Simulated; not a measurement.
# Gd2PtSi4Al6, PBE: a self-consistent calculation at fixed positions

Program: an electronic-structure code (development build), plane waves with its own PAW datasets. The cell is strained, with displaced atoms. It was generated, and needn't be a real material.

## Input

Lengths are in Å, energies in eV and positions fractional. Keys for the starting density, mixing and convergence are left out.

```yaml
crystal:
  lattice:
    - [4.252748, 0.002447, 0.032355]
    - [-2.124254, 3.634163, 0.01637]
    - [-1.993395, 1.36421, 17.277271]
  atoms:
    - { symbol: Gd, position: [0.366169, 0.463485, 0.314621] }
    - { symbol: Gd, position: [0.56987, 0.39472, 0.690756] }
    - { symbol: Pt, position: [0.002775, 0.978157, 0.997507] }
    - { symbol: Si, position: [0.119912, 0.816728, 0.403607] }
    - { symbol: Si, position: [0.98052, 0.274824, 0.601263] }
    - { symbol: Si, position: [0.743635, 0.291491, 0.197041] }
    - { symbol: Si, position: [0.222998, 0.672732, 0.788958] }
    - { symbol: Al, position: [0.921304, 0.27988, 0.45549] }
    - { symbol: Al, position: [0.18186, 0.821828, 0.561092] }
    - { symbol: Al, position: [0.679262, 0.249378, 0.038689] }
    - { symbol: Al, position: [0.366075, 0.657771, 0.959365] }
    - { symbol: Al, position: [0.050185, 0.012728, 0.163805] }
    - { symbol: Al, position: [0.923205, 0.029193, 0.842039] }
kpoints:
  mp_grid: { grid: [5, 5, 1], shift: [0.0, 0.0, 0.5] }
magnetization:
  spin_polarized: false
scf:
  occupations: { method: fermi_dirac }
  lower_state_search: "off"
hamiltonian:
  pseudopotentials: { kind: paw }
  xc: pbe
basis:
  ecutwfc: 420
```

## Result

- Free energy: -36944.2607 eV per cell, -2841.8662 eV per atom (its zero depends on the PAW datasets)
- Energy extrapolated to zero smearing: -36943.3853 eV per cell
- Valence electrons: 88
- k-points at the start of the run: 13
- Spin: not polarised

Electrons near each atom are the smooth valence density's integral over a sphere (radii in Å: Gd 1.40, Pt 1.40, Si 1.40, Al 1.40). The spheres may overlap, only waves up to 11 Å⁻¹ are summed, and the values aren't ionic charges.

| Atom | Electrons |
|---|---|
| Gd 1 | 15.90 |
| Gd 2 | 15.97 |
| Pt 3 | 17.29 |
| Si 4 | 3.59 |
| Si 5 | 3.71 |
| Si 6 | 3.39 |
| Si 7 | 3.34 |
| Al 8 | 2.32 |
| Al 9 | 2.31 |
| Al 10 | 2.31 |
| Al 11 | 2.30 |
| Al 12 | 2.09 |
| Al 13 | 2.01 |

Long-wave Fourier components of the smooth valence density, as its integral over the cell times exp(-iG·r), in electrons:

| h k l | d, Å | Re | Im |
|---|---|---|---|
| 0 0 1 | 17.279 | 3.43 | 0.96 |
| 0 0 2 | 8.639 | -4.24 | 0.47 |
| 0 0 3 | 5.760 | 37.7 | -0.77 |
| 0 0 4 | 4.320 | 13.0 | 1.44 |
| 1 0 0 | 3.669 | -1.14 | -5.26 |
| 1 -1 -1 | 3.659 | -5.57 | 3.81 |
| 1 -1 0 | 3.635 | 22.9 | -4.86 |
| 1 0 -1 | 3.625 | 26.6 | 5.28 |
| 0 1 0 | 3.622 | -8.23 | -9.31 |
| 0 1 1 | 3.609 | 22.7 | 6.43 |
| 1 0 1 | 3.554 | 5.66 | 0.89 |
| 1 -1 -2 | 3.526 | 13.1 | -2.76 |
| 0 1 -1 | 3.484 | 17.5 | 3.91 |
| 1 -1 1 | 3.463 | 20.0 | -3.92 |

This state isn't known to be the ground state.
